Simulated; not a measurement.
# CrF6Mg, PBE with spin-orbit coupling: a self-consistent calculation at fixed positions

Program: an electronic-structure code (development build), plane waves with its own PAW datasets. The cell matches entry 1525281 of the Crystallography Open Database, at 1.033 times its volume per atom.

## Input

Lengths are in Å, energies in eV and positions fractional. Keys for the starting density, mixing and convergence are left out.

```yaml
crystal:
  lattice:
    - [5.146868, 0.0, 0.0]
    - [-2.573434, 4.457324, 0.0]
    - [0.0, -2.971546, 4.429077]
  atoms:
    - { symbol: Cr, position: [0.0, 0.0, 0.0], spin: 3, spin_axis: [-0.40617, 0.84884, -0.33836] }
    - { symbol: F, position: [0.245, 0.9, 0.76] }
    - { symbol: F, position: [0.86, 0.105, 0.76] }
    - { symbol: F, position: [0.655, 0.515, 0.76] }
    - { symbol: F, position: [0.755, 0.1, 0.24] }
    - { symbol: F, position: [0.14, 0.895, 0.24] }
    - { symbol: F, position: [0.345, 0.485, 0.24] }
    - { symbol: Mg, position: [0.5, 0.0, 0.5] }
kpoints:
  mp_grid: { grid: [4, 5, 4], shift: [0.5, 0.0, 0.0] }
magnetization:
  noncollinear: true
  spin_orbit: true
scf:
  occupations: { method: fermi_dirac, width: 0.0306 }
hamiltonian:
  pseudopotentials: { kind: paw_fr }
  xc: pbe
basis:
  ecutwfc: 420
```

## Result

- Free energy: -10158.1564 eV per cell, -1269.7696 eV per atom (its zero depends on the PAW datasets)
- Energy extrapolated to zero smearing: -10158.1484 eV per cell
- Valence electrons: 66
- k-points at the start of the run: 40
- Spin: spinor wavefunctions
- Total spin moment of the cell: about (-0.9, 1.8, 0.0) μB

Electrons near each atom are the smooth valence density's integral over a sphere (radii in Å: Cr 1.40, F 0.96, Mg 1.40). The spheres may overlap, only waves up to 11 Å⁻¹ are summed, and the values aren't ionic charges. The spin moments are the program's own, under a smooth weight round each atom that overlaps its neighbours', so an atom can show some of a neighbour's spin and they needn't add up to the total.

| Atom | Electrons | Spin moment (x, y, z), μB |
|---|---|---|
| Cr 1 | 14.56 | -0.77, 1.62, 0.00 |
| F 2 | 6.72 | -0.05, 0.11, 0.00 |
| F 3 | 6.72 | -0.05, 0.11, 0.00 |
| F 4 | 6.72 | -0.05, 0.11, 0.00 |
| F 5 | 6.72 | -0.05, 0.11, 0.00 |
| F 6 | 6.72 | -0.05, 0.11, 0.00 |
| F 7 | 6.72 | -0.05, 0.11, 0.00 |
| Mg 8 | 9.84 | 0.00, 0.00, 0.00 |

Long-wave Fourier components of the smooth valence density, as its integral over the cell times exp(-iG·r), in electrons:

| h k l | d, Å | Re | Im |
|---|---|---|---|
| 0 0 1 | 4.429 | 5.31 | 0.00 |
| 0 1 -1 | 4.226 | 4.15 | 0.00 |
| 1 0 0 | 4.226 | 4.15 | 0.00 |
| 1 -1 0 | 4.226 | 4.15 | 0.00 |
| 0 1 0 | 3.701 | 24.9 | 0.00 |
| 1 0 -1 | 3.701 | 25.0 | 0.00 |
| 1 -1 1 | 3.701 | 25.0 | 0.00 |
| 1 0 1 | 2.663 | 9.10 | 0.00 |
| 1 -1 -1 | 2.663 | 9.10 | 0.00 |
| 0 1 -2 | 2.663 | 9.10 | 0.00 |
| 1 1 -1 | 2.573 | 1.70 | 0.00 |
| 1 -2 1 | 2.573 | 1.70 | 0.00 |
| 2 -1 0 | 2.573 | 1.70 | 0.00 |
| 0 1 1 | 2.283 | 0.95 | 0.00 |

This state isn't known to be the ground state.
